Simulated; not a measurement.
# MnSrO3, revPBE0: a self-consistent calculation at fixed positions

Program: an electronic-structure code (development build), plane waves with its own PAW datasets. The cell is a known structure type with other elements put in, at an estimated volume. It was generated, and needn't be a real material.

## Input

Lengths are in Å, energies in eV and positions fractional. Keys for the starting density, mixing and convergence are left out.

```yaml
crystal:
  lattice:
    - [4.127743, 0.0, 0.0]
    - [0.0, 4.127743, 0.0]
    - [0.0, 0.0, 4.127743]
  atoms:
    - { symbol: Mn, position: [0.0, 0.0, 0.0], spin: 4.5 }
    - { symbol: Sr, position: [0.5, 0.5, 0.5], spin: 0.0 }
    - { symbol: O, position: [0.5, 0.0, 0.0], spin: 0.0 }
    - { symbol: O, position: [0.0, 0.5, 0.0], spin: 0.0 }
    - { symbol: O, position: [0.0, 0.0, 0.5], spin: 0.0 }
kpoints:
  mp_grid: { grid: [4, 4, 4], shift: [0, 0, 0] }
magnetization:
  spin_polarized: true
scf:
  occupations: { method: fermi_dirac }
hamiltonian:
  pseudopotentials: { kind: paw }
  xc: revpbe0
basis:
  ecutwfc: 420
```

## Result

- Free energy: -9157.7218 eV per cell, -1831.5444 eV per atom (its zero depends on the PAW datasets)
- Energy extrapolated to zero smearing: -9157.7168 eV per cell
- Valence electrons: 43
- k-points at the start of the run: 10
- Spin: collinear
- Total spin moment of the cell: about 3.0 μB

Electrons near each atom are the smooth valence density's integral over a sphere (radii in Å: Mn 1.40, Sr 1.40, O 0.95). The spheres may overlap, only waves up to 11 Å⁻¹ are summed, and the values aren't ionic charges. The spin moments are the program's own, from other spheres that don't overlap.

| Atom | Electrons | Spin moment, μB |
|---|---|---|
| Mn 1 | 14.40 | 3.38 |
| Sr 2 | 7.92 | 0.01 |
| O 3 | 5.57 | -0.34 |
| O 4 | 5.60 | -0.22 |
| O 5 | 5.61 | -0.17 |

Long-wave Fourier components of the smooth valence density, as its integral over the cell times exp(-iG·r), in electrons:

| h k l | d, Å | Re | Im |
|---|---|---|---|
| 0 0 1 | 4.128 | 10.7 | 0.00 |
| 0 1 0 | 4.128 | 10.8 | 0.00 |
| 1 0 0 | 4.128 | 10.8 | 0.00 |
| 0 1 1 | 2.919 | 9.93 | 0.00 |
| 0 1 -1 | 2.919 | 9.93 | 0.00 |
| 1 0 1 | 2.919 | 9.96 | 0.00 |
| 1 0 -1 | 2.919 | 9.96 | 0.00 |
| 1 1 0 | 2.919 | 9.97 | 0.00 |
| 1 -1 0 | 2.919 | 9.97 | 0.00 |
| 1 1 1 | 2.383 | -5.80 | 0.00 |
| 1 1 -1 | 2.383 | -5.80 | 0.00 |
| 1 -1 1 | 2.383 | -5.80 | 0.00 |
| 1 -1 -1 | 2.383 | -5.80 | 0.00 |
| 0 0 2 | 2.064 | 19.5 | 0.00 |

This state isn't known to be the ground state.
